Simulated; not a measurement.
# NdB6, PBE +U: a self-consistent calculation at fixed positions

Program: an electronic-structure code (development build), plane waves with its own PAW datasets. The cell is strained, with displaced atoms. It was generated, and needn't be a real material.

## Input

Lengths are in Å, energies in eV and positions fractional. Keys for the starting density, mixing and convergence are left out.

```yaml
crystal:
  lattice:
    - [4.142055, 0.073556, -0.048641]
    - [0.073556, 4.107636, -0.043694]
    - [-0.048641, -0.043694, 4.225099]
  atoms:
    - { symbol: Nd, position: [0.993633, 0.994515, 0.019506] }
    - { symbol: B, position: [0.202203, 0.515015, 0.505668] }
    - { symbol: B, position: [0.484626, 0.200214, 0.498832] }
    - { symbol: B, position: [0.787927, 0.539914, 0.518032] }
    - { symbol: B, position: [0.49117, 0.809812, 0.48911] }
    - { symbol: B, position: [0.493302, 0.482899, 0.213203] }
    - { symbol: B, position: [0.478902, 0.504545, 0.790405] }
kpoints:
  mp_grid: { grid: [4, 5, 4], shift: [0.0, 0.0, 0.0] }
magnetization:
  spin_polarized: true
scf:
  occupations: { method: fermi_dirac }
hamiltonian:
  pseudopotentials: { kind: paw }
  xc: pbe
  hubbard:
    projectors: all-electron-ortho-atomic
    sites: [{ species: Nd, l: f, u_eff: 5.08 }]
basis:
  ecutwfc: 420
```

## Result

- Free energy: -8268.6164 eV per cell, -1181.2309 eV per atom (its zero depends on the PAW datasets)
- Energy extrapolated to zero smearing: -8268.5877 eV per cell
- Valence electrons: 32
- k-points at the start of the run: 42
- Spin: collinear
- Total spin moment of the cell: about 3.3 μB

Electrons near each atom are the smooth valence density's integral over a sphere (radii in Å: Nd 1.40, B 1.15). The spheres may overlap, only waves up to 11 Å⁻¹ are summed, and the values aren't ionic charges. The spin moments are the program's own, from other spheres that don't overlap.

| Atom | Electrons | Spin moment, μB |
|---|---|---|
| Nd 1 | 11.44 | 3.19 |
| B 2 | 3.70 | 0.00 |
| B 3 | 3.65 | 0.00 |
| B 4 | 3.54 | 0.00 |
| B 5 | 3.74 | 0.00 |
| B 6 | 3.52 | 0.00 |
| B 7 | 3.55 | 0.00 |

Eigenvalues of the Hubbard occupation matrices (spin up; spin down):

- Nd 1 4f: 0.01 0.01 0.01 0.23 1.00 1.00 1.00; 0.00 0.00 0.00 0.01 0.01 0.01 0.01

Long-wave Fourier components of the smooth valence density, as the integral over the cell of the density times exp(-iG·r), in electrons:

| h k l | d, Å | Re | Im |
|---|---|---|---|
| 0 0 1 | 4.224 | 1.76 | -0.98 |
| 1 0 0 | 4.139 | 1.93 | -0.28 |
| 0 1 0 | 4.105 | 2.27 | 0.81 |
| 1 0 -1 | 2.990 | 7.81 | 1.02 |
| 0 1 -1 | 2.974 | 7.65 | 0.78 |
| 1 1 0 | 2.968 | 7.22 | 0.97 |
| 1 0 1 | 2.923 | 7.63 | -0.20 |
| 0 1 1 | 2.914 | 7.17 | -1.30 |
| 1 -1 0 | 2.865 | 7.37 | -0.04 |
| 1 1 -1 | 2.464 | 6.76 | 0.98 |
| 1 1 1 | 2.393 | 6.53 | -0.27 |
| 1 -1 -1 | 2.372 | 6.02 | 0.71 |
| 1 -1 1 | 2.369 | 5.83 | -0.39 |
| 0 0 2 | 2.112 | 5.01 | -0.94 |

This state isn't known to be the ground state. An open f shell has many self-consistent states, and a run often ends in a higher one.
